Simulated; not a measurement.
# Pb2Ni3S2, r2SCAN: a self-consistent calculation at fixed positions

Program: an electronic-structure code (development build), plane waves with its own PAW datasets. The cell matches entry 9000048 of the Crystallography Open Database, at 1.040 times its volume per atom.

## Input

Lengths are in Å, energies in eV and positions fractional. Keys for the starting density, mixing and convergence are left out.

```yaml
crystal:
  lattice:
    - [2.824813, -1.630904, -4.612896]
    - [0.0, 3.261818, -4.612896]
    - [2.824813, 1.630904, 4.612896]
  atoms:
    - { symbol: Pb, position: [0.0, 0.0, 0.0] }
    - { symbol: Pb, position: [0.5, 0.5, 0.5] }
    - { symbol: Ni, position: [0.5, 0.0, 0.5] }
    - { symbol: Ni, position: [0.0, 0.5, 0.5] }
    - { symbol: Ni, position: [0.0, 0.0, 0.5] }
    - { symbol: S, position: [0.285, 0.285, 0.855] }
    - { symbol: S, position: [0.715, 0.715, 0.145] }
kpoints:
  mp_grid: { grid: [4, 4, 4], shift: [0.0, 0.0, 0.0] }
magnetization:
  spin_polarized: false
scf:
  occupations: { method: fermi_dirac }
  lower_state_search: "off"
hamiltonian:
  pseudopotentials: { kind: paw }
  xc: r2scan
basis:
  ecutwfc: 500
```

## Result

- Free energy: -43191.3760 eV per cell, -6170.1966 eV per atom (its zero depends on the PAW datasets)
- Energy extrapolated to zero smearing: -43191.3128 eV per cell
- Valence electrons: 94
- k-points at the start of the run: 13
- Spin: not polarised

Electrons near each atom are the smooth valence density's integral over a sphere (radii in Å: Pb 1.40, Ni 1.38, S 1.32). The spheres may overlap, only waves up to 11 Å⁻¹ are summed, and the values aren't ionic charges.

| Atom | Electrons |
|---|---|
| Pb 1 | 11.97 |
| Pb 2 | 12.01 |
| Ni 3 | 17.66 |
| Ni 4 | 17.66 |
| Ni 5 | 17.66 |
| S 6 | 5.37 |
| S 7 | 5.37 |

Long-wave Fourier components of the smooth valence density, as its integral over the cell times exp(-iG·r), in electrons:

| h k l | d, Å | Re | Im |
|---|---|---|---|
| 0 0 1 | 4.613 | -42.4 | 0.00 |
| 0 1 0 | 4.613 | 14.0 | 0.00 |
| 1 0 0 | 4.613 | 14.0 | 0.00 |
| 1 1 -1 | 4.613 | 14.0 | 0.00 |
| 0 1 -1 | 3.995 | -3.05 | 0.00 |
| 1 0 -1 | 3.995 | -3.05 | 0.00 |
| 1 1 0 | 3.995 | -3.05 | 0.00 |
| 0 1 1 | 2.825 | 3.70 | 0.00 |
| 1 0 1 | 2.825 | 3.70 | 0.00 |
| 1 1 -2 | 2.825 | 3.70 | 0.00 |
| 1 2 -1 | 2.825 | 5.35 | 0.00 |
| 1 -1 0 | 2.825 | 5.35 | 0.00 |
| 2 1 -1 | 2.825 | 5.35 | 0.00 |
| 1 0 -2 | 2.409 | 8.99 | 0.00 |

This state isn't known to be the ground state.
